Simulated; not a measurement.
# CaF6Ti, PBEsol +U: a self-consistent calculation at fixed positions

Program: an electronic-structure code (development build), plane waves with its own PAW datasets. The cell is a slab in vacuum. It was generated, and needn't be a real material.

## Input

Lengths are in Å, energies in eV and positions fractional. Keys for the starting density, mixing and convergence are left out.

```yaml
crystal:
  lattice:
    - [5.794266, 0.0, 0.0]
    - [-0.083768, -5.637323, 0.0]
    - [0.0, 0.0, 16.733701]
  atoms:
    - { symbol: Ca, position: [0.84471, 0.138187, 0.179498] }
    - { symbol: F, position: [0.83237, 0.131508, 0.048839] }
    - { symbol: F, position: [0.572399, 0.880186, 0.177022] }
    - { symbol: F, position: [0.587514, 0.379494, 0.162485] }
    - { symbol: F, position: [0.424214, 0.614441, 0.06385] }
    - { symbol: F, position: [0.176392, 0.878739, 0.188282] }
    - { symbol: F, position: [0.155903, 0.36129, 0.186955] }
    - { symbol: Ti, position: [0.37521, 0.635943, 0.17709] }
kpoints:
  mp_grid: { grid: [3, 3, 1], shift: [0.5, 0.0, 0.0] }
magnetization:
  spin_polarized: false
scf:
  occupations: { method: fermi_dirac, width: 0.0136 }
hamiltonian:
  pseudopotentials: { kind: paw }
  xc: pbesol
  hubbard:
    projectors: all-electron-ortho-atomic
    sites: [{ species: Ti, l: d, u_eff: 2.6 }]
basis:
  ecutwfc: 420
```

## Result

- Free energy: -9075.2736 eV per cell, -1134.4092 eV per atom (its zero depends on the PAW datasets)
- Energy extrapolated to zero smearing: -9075.2736 eV per cell
- Valence electrons: 64
- k-points at the start of the run: 5
- Spin: not polarised

Electrons near each atom are the smooth valence density's integral over a sphere (radii in Å: Ca 1.40, F 0.96, Ti 1.40). The spheres may overlap, only waves up to 11 Å⁻¹ are summed, and the values aren't ionic charges.

| Atom | Electrons |
|---|---|
| Ca 1 | 8.76 |
| F 2 | 6.59 |
| F 3 | 6.77 |
| F 4 | 6.73 |
| F 5 | 6.58 |
| F 6 | 6.73 |
| F 7 | 6.70 |
| Ti 8 | 12.01 |

Eigenvalues of the Hubbard occupation matrices (for one spin):

- Ti 8 3d: 0.15 0.18 0.18 0.25 0.26

Long-wave Fourier components of the smooth valence density, as its integral over the cell times exp(-iG·r), in electrons:

| h k l | d, Å | Re | Im |
|---|---|---|---|
| 0 0 1 | 16.734 | 34.8 | -48.8 |
| 0 0 2 | 8.367 | -18.3 | -45.6 |
| 1 0 0 | 5.794 | -9.86 | -2.50 |
| 0 1 0 | 5.637 | -1.03 | -0.06 |
| 0 0 3 | 5.578 | -36.0 | -1.93 |
| 1 0 1 | 5.475 | -11.0 | 8.72 |
| 1 0 -1 | 5.475 | -1.70 | -5.95 |
| 0 1 1 | 5.342 | -0.12 | 0.10 |
| 0 1 -1 | 5.342 | -1.88 | -1.64 |
| 1 0 2 | 4.763 | -0.33 | 16.4 |
| 1 0 -2 | 4.763 | 3.13 | -1.72 |
| 0 1 2 | 4.675 | 0.16 | 0.17 |
| 0 1 -2 | 4.675 | -0.65 | -3.99 |
| 0 0 4 | 4.183 | -6.89 | 26.7 |

This state isn't known to be the ground state.
